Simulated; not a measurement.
# YGa4Ti2, r2SCAN: a self-consistent calculation at fixed positions

Program: an electronic-structure code (development build), plane waves with its own PAW datasets. The cell is strained, with displaced atoms. It was generated, and needn't be a real material.

## Input

Lengths are in Å, energies in eV and positions fractional. Keys for the starting density, mixing and convergence are left out.

```yaml
crystal:
  lattice:
    - [-3.281248, 3.231354, 2.674302]
    - [3.272892, -3.246082, 2.6821]
    - [3.32093, 3.285764, -2.692328]
  atoms:
    - { symbol: "Y", position: [0.014476, 0.015999, 0.023314] }
    - { symbol: Ga, position: [0.301177, 0.302221, 0.596475] }
    - { symbol: Ga, position: [0.351074, 0.72105, 0.981529] }
    - { symbol: Ga, position: [0.719164, 0.699329, 0.368693] }
    - { symbol: Ga, position: [0.69718, 0.315422, 0.009072] }
    - { symbol: Ti, position: [0.701369, 0.224778, 0.469396] }
    - { symbol: Ti, position: [0.230492, 0.776586, 0.501859] }
kpoints:
  mp_grid: { grid: [4, 4, 4], shift: [0.5, 0.5, 0.5] }
magnetization:
  spin_polarized: false
scf:
  occupations: { method: fermi_dirac }
  lower_state_search: "off"
hamiltonian:
  pseudopotentials: { kind: paw }
  xc: r2scan
basis:
  ecutwfc: 500
```

## Result

- Free energy: -24032.5948 eV per cell, -3433.2278 eV per atom (its zero depends on the PAW datasets)
- Energy extrapolated to zero smearing: -24032.5123 eV per cell
- Valence electrons: 87
- k-points at the start of the run: 32
- Spin: not polarised

Electrons near each atom are the smooth valence density's integral over a sphere (radii in Å: Y 1.40, Ga 1.40, Ti 1.40). The spheres may overlap, only waves up to 11 Å⁻¹ are summed, and the values aren't ionic charges.

| Atom | Electrons |
|---|---|
| Y 1 | 9.02 |
| Ga 2 | 12.48 |
| Ga 3 | 12.41 |
| Ga 4 | 12.52 |
| Ga 5 | 12.48 |
| Ti 6 | 11.07 |
| Ti 7 | 11.12 |

Long-wave Fourier components of the smooth valence density, as its integral over the cell times exp(-iG·r), in electrons:

| h k l | d, Å | Re | Im |
|---|---|---|---|
| 0 0 1 | 4.663 | -5.91 | -4.07 |
| 1 -1 0 | 4.607 | -4.60 | -4.81 |
| 1 0 -1 | 4.164 | -13.4 | 4.09 |
| 0 1 0 | 4.151 | -2.70 | 0.02 |
| 0 1 -1 | 4.149 | -6.27 | 2.01 |
| 1 0 0 | 4.127 | -9.51 | 0.82 |
| 1 -1 -1 | 3.297 | -4.73 | 6.06 |
| 1 -1 1 | 3.258 | -9.36 | 3.35 |
| 1 1 -1 | 2.678 | 24.3 | -9.58 |
| 1 0 -2 | 2.594 | 10.5 | -1.29 |
| 0 1 1 | 2.582 | 8.90 | 0.68 |
| 0 1 -2 | 2.581 | 16.1 | -2.02 |
| 2 -1 -1 | 2.569 | 12.9 | -0.99 |
| 1 -2 0 | 2.569 | 9.67 | 1.27 |

This state isn't known to be the ground state.
